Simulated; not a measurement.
# Th, a composed functional: a self-consistent calculation at fixed positions

Program: an electronic-structure code (development build), plane waves with its own PAW datasets. The cell is a known structure type with other elements put in, at an estimated volume. It was generated, and needn't be a real material.

## Input

Lengths are in Å, energies in eV and positions fractional. Keys for the starting density, mixing and convergence are left out.

```yaml
crystal:
  lattice:
    - [-2.350397, 2.350397, 2.350397]
    - [2.350397, -2.350397, 2.350397]
    - [2.350397, 2.350397, -2.350397]
  atoms:
    - { symbol: Th, position: [0.0, 0.0, 0.0] }
kpoints:
  mp_grid: { grid: [5, 5, 5], shift: [0.5, 0.5, 0.5] }
magnetization:
  spin_polarized: false
scf:
  occupations: { method: fermi_dirac }
  lower_state_search: "off"
hamiltonian:
  pseudopotentials: { kind: paw }
  xc: { exchange: r2scan, correlation: pbe }
basis:
  ecutwfc: 500
```

## Result

- Free energy: -13241.0691 eV per cell, -13241.0691 eV per atom (its zero depends on the PAW datasets)
- Energy extrapolated to zero smearing: -13241.0009 eV per cell
- Valence electrons: 12
- k-points at the start of the run: 10
- Spin: not polarised

Electrons near each atom are the smooth valence density's integral over a sphere (radii in Å: Th 1.40). The spheres may overlap, only waves up to 11 Å⁻¹ are summed, and the values aren't ionic charges.

| Atom | Electrons |
|---|---|
| Th 1 | 8.29 |

Long-wave Fourier components of the smooth valence density, as its integral over the cell times exp(-iG·r), in electrons:

| h k l | d, Å | Re | Im |
|---|---|---|---|
| 0 0 1 | 3.324 | 4.39 | 0.00 |
| 0 1 0 | 3.324 | 4.39 | 0.00 |
| 0 1 -1 | 3.324 | 4.39 | 0.00 |
| 1 0 0 | 3.324 | 4.39 | 0.00 |
| 1 0 -1 | 3.324 | 4.39 | 0.00 |
| 1 -1 0 | 3.324 | 4.39 | 0.00 |
| 1 1 -1 | 2.350 | 2.11 | 0.00 |
| 1 -1 1 | 2.350 | 2.11 | 0.00 |
| 1 -1 -1 | 2.350 | 2.11 | 0.00 |
| 1 1 0 | 1.919 | 0.85 | 0.00 |
| 0 1 1 | 1.919 | 0.85 | 0.00 |
| 0 1 -2 | 1.919 | 0.85 | 0.00 |
| 0 2 -1 | 1.919 | 0.85 | 0.00 |
| 1 0 1 | 1.919 | 0.85 | 0.00 |

This state isn't known to be the ground state.
